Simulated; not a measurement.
# TeAg, PBE: a self-consistent calculation at fixed positions

Program: an electronic-structure code (development build), plane waves with its own PAW datasets. The system is an isolated atom, molecule or cluster in a periodic box.

## Input

Lengths are in Å, energies in eV and positions fractional. Keys for the starting density, mixing and convergence are left out.

```yaml
crystal:
  lattice:
    - [8.259575, 0.0, 0.0]
    - [0.0, 9.067853, 0.0]
    - [0.0, 0.0, 7.113084]
  atoms:
    - { symbol: Te, position: [0.825337, 0.783669, 0.983237] }
    - { symbol: Ag, position: [0.979786, 0.559702, 0.072762] }
kpoints:
  mp_grid: { grid: [1, 1, 1], shift: [0.0, 0.0, 0.0] }
magnetization:
  spin_polarized: false
scf:
  occupations: { method: fermi_dirac }
  lower_state_search: "off"
hamiltonian:
  pseudopotentials: { kind: paw }
  xc: pbe
basis:
  ecutwfc: 420
```

## Result

- Free energy: -14567.7068 eV per cell, -7283.8534 eV per atom (its zero depends on the PAW datasets)
- Energy extrapolated to zero smearing: -14567.5944 eV per cell
- Valence electrons: 35
- k-points at the start of the run: 1
- Spin: not polarised

Electrons near each atom are the smooth valence density's integral over a sphere (radii in Å: Te 1.40, Ag 1.40). The spheres may overlap, only waves up to 11 Å⁻¹ are summed, and the values aren't ionic charges.

| Atom | Electrons |
|---|---|
| Te 1 | 14.00 |
| Ag 2 | 17.96 |

Long-wave Fourier components of the smooth valence density, as its integral over the cell times exp(-iG·r), in electrons:

| h k l | d, Å | Re | Im |
|---|---|---|---|
| 0 1 0 | 9.068 | -13.5 | 21.4 |
| 1 0 0 | 8.260 | 24.3 | 15.5 |
| 0 0 1 | 7.113 | 29.9 | -6.12 |
| 1 1 0 | 6.106 | -27.1 | 12.9 |
| 1 -1 0 | 6.106 | -1.43 | -12.0 |
| 0 1 1 | 5.597 | -9.71 | 25.6 |
| 0 1 -1 | 5.597 | -12.4 | 11.6 |
| 1 0 1 | 5.390 | 20.4 | 7.13 |
| 1 0 -1 | 5.390 | 20.9 | 20.1 |
| 1 1 1 | 4.633 | -22.3 | 17.0 |
| 1 1 -1 | 4.633 | -24.1 | 5.61 |
| 1 -1 1 | 4.633 | -3.44 | -2.88 |
| 1 -1 -1 | 4.633 | 2.66 | -17.4 |
| 0 2 0 | 4.534 | 0.10 | -5.77 |

This state isn't known to be the ground state.
